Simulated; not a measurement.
# Se6Zn4, a composed functional: a self-consistent calculation at fixed positions

Program: an electronic-structure code (development build), plane waves with its own PAW datasets. The cell is a known structure type with other elements put in, at an estimated volume. It was generated, and needn't be a real material.

## Input

Lengths are in Å, energies in eV and positions fractional. Keys for the starting density, mixing and convergence are left out.

```yaml
crystal:
  lattice:
    - [3.428014, 4.638426, 0.0]
    - [3.428014, -4.638426, 0.0]
    - [0.0, 0.0, -6.878311]
  atoms:
    - { symbol: Se, position: [0.0817, 0.4017, 0.0] }
    - { symbol: Se, position: [0.9183, 0.5983, 0.5] }
    - { symbol: Se, position: [0.5983, 0.9183, 0.0] }
    - { symbol: Se, position: [0.4017, 0.0817, 0.5] }
    - { symbol: Zn, position: [0.5804, 0.4196, 0.1496] }
    - { symbol: Zn, position: [0.4196, 0.5804, 0.6496] }
    - { symbol: Zn, position: [0.1011, 0.8989, 0.8692] }
    - { symbol: Zn, position: [0.8989, 0.1011, 0.3692] }
    - { symbol: Se, position: [0.79, 0.21, 0.819] }
    - { symbol: Se, position: [0.21, 0.79, 0.319] }
kpoints:
  mp_grid: { grid: [3, 3, 3], shift: [0.0, 0.0, 0.5] }
magnetization:
  spin_polarized: false
scf:
  occupations: { method: fermi_dirac }
  lower_state_search: "off"
hamiltonian:
  pseudopotentials: { kind: paw }
  xc: { exchange: r2scan, correlation: pbesol }
basis:
  ecutwfc: 500
```

## Result

- Free energy: -46221.1318 eV per cell, -4622.1132 eV per atom (its zero depends on the PAW datasets)
- Energy extrapolated to zero smearing: -46221.0691 eV per cell
- Valence electrons: 144
- k-points at the start of the run: 8
- Spin: not polarised

Electrons near each atom are the smooth valence density's integral over a sphere (radii in Å: Se 1.40, Zn 1.40). The spheres may overlap, only waves up to 11 Å⁻¹ are summed, and the values aren't ionic charges.

| Atom | Electrons |
|---|---|
| Se 1 | 15.27 |
| Se 2 | 15.27 |
| Se 3 | 15.27 |
| Se 4 | 15.27 |
| Zn 5 | 10.88 |
| Zn 6 | 10.88 |
| Zn 7 | 10.81 |
| Zn 8 | 10.81 |
| Se 9 | 15.56 |
| Se 10 | 15.56 |

Long-wave Fourier components of the smooth valence density, as its integral over the cell times exp(-iG·r), in electrons:

| h k l | d, Å | Re | Im |
|---|---|---|---|
| 1 0 0 | 5.514 | 6.99 | 0.00 |
| 0 1 0 | 5.514 | 6.99 | 0.00 |
| 1 -1 0 | 4.638 | -29.3 | 0.00 |
| 0 1 1 | 4.302 | 6.49 | -10.5 |
| 0 1 -1 | 4.302 | -6.49 | -10.5 |
| 1 0 1 | 4.302 | -6.49 | 10.5 |
| 1 0 -1 | 4.302 | 6.49 | 10.5 |
| 1 -1 1 | 3.846 | -10.6 | 28.2 |
| 1 -1 -1 | 3.846 | 10.6 | 28.2 |
| 0 0 2 | 3.439 | 25.1 | 18.6 |
| 1 1 0 | 3.428 | 12.5 | 0.00 |
| 0 1 2 | 2.918 | 1.15 | 30.9 |
| 0 1 -2 | 2.918 | 1.15 | -30.9 |
| 1 0 2 | 2.918 | 1.15 | 30.9 |

This state isn't known to be the ground state.
